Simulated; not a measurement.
# Br6C2H2, Hartree-Fock: a self-consistent calculation at fixed positions

Program: an electronic-structure code (development build), plane waves with its own PAW datasets. The cell is strained, with displaced atoms. It was generated, and needn't be a real material.

## Input

Lengths are in Å, energies in eV and positions fractional. Keys for the starting density, mixing and convergence are left out.

```yaml
crystal:
  lattice:
    - [3.146602, 5.595435, 0.056683]
    - [-3.14515, 5.594597, 0.046728]
    - [0.01147, 0.068789, 7.289796]
  atoms:
    - { symbol: Br, position: [0.685506, 0.948965, 0.990625] }
    - { symbol: Br, position: [0.057191, 0.640399, 0.509659] }
    - { symbol: Br, position: [0.360488, 0.699243, 0.003237] }
    - { symbol: Br, position: [0.297475, 0.071642, 0.503681] }
    - { symbol: Br, position: [0.939655, 0.36784, 0.000376] }
    - { symbol: Br, position: [0.64151, 0.300377, 0.503146] }
    - { symbol: C, position: [0.668536, 0.667212, 0.080816] }
    - { symbol: C, position: [0.332165, 0.348078, 0.572981] }
    - { symbol: H, position: [0.660539, 0.670954, 0.233413] }
    - { symbol: H, position: [0.320001, 0.338245, 0.730354] }
kpoints:
  mp_grid: { grid: [2, 2, 2], shift: [0, 0, 0] }
magnetization:
  spin_polarized: false
scf:
  occupations: { method: cold, width: 0.2355 }
hamiltonian:
  pseudopotentials: { kind: paw }
  xc: hf
basis:
  ecutwfc: 420
```

## Result

The hybrid ran on the mesh above. Its free energy and density were then corrected to a 4×4×3 mesh, by adding the change that a PBE run showed between the two meshes.

- Free energy: -16983.6964 eV per cell, -1698.3696 eV per atom (its zero depends on the PAW datasets)
- Valence electrons: 52
- k-points at the start of the run: 8
- Spin: not polarised

Electrons near each atom are the smooth valence density's integral over a sphere (radii in Å: Br 1.40, C 1.06, H 0.66). The spheres may overlap, only waves up to 11 Å⁻¹ are summed, and the values aren't ionic charges.

| Atom | Electrons |
|---|---|
| Br 1 | 6.17 |
| Br 2 | 6.31 |
| Br 3 | 6.17 |
| Br 4 | 6.18 |
| Br 5 | 6.25 |
| Br 6 | 6.23 |
| C 7 | 3.98 |
| C 8 | 4.06 |
| H 9 | 0.86 |
| H 10 | 0.82 |

Long-wave Fourier components of the smooth valence density, as its integral over the cell times exp(-iG·r), in electrons:

| h k l | d, Å | Re | Im |
|---|---|---|---|
| 0 0 1 | 7.289 | -0.08 | 0.68 |
| 1 1 0 | 5.594 | -4.76 | 0.20 |
| 1 0 0 | 5.485 | -4.48 | -0.13 |
| 0 1 0 | 5.484 | -4.72 | -0.27 |
| 1 1 1 | 4.478 | -4.31 | -10.1 |
| 1 0 1 | 4.408 | 2.91 | 9.68 |
| 1 1 -1 | 4.398 | 3.82 | -9.57 |
| 0 1 1 | 4.396 | 3.68 | 9.77 |
| 0 1 -1 | 4.369 | -3.11 | 9.55 |
| 1 0 -1 | 4.358 | -3.87 | 9.13 |
| 0 0 2 | 3.644 | 23.7 | -5.38 |
| 2 1 0 | 3.208 | -2.48 | -0.14 |
| 1 2 0 | 3.208 | -2.68 | 0.14 |
| 1 -1 0 | 3.146 | -2.79 | 0.14 |

This state isn't known to be the ground state.
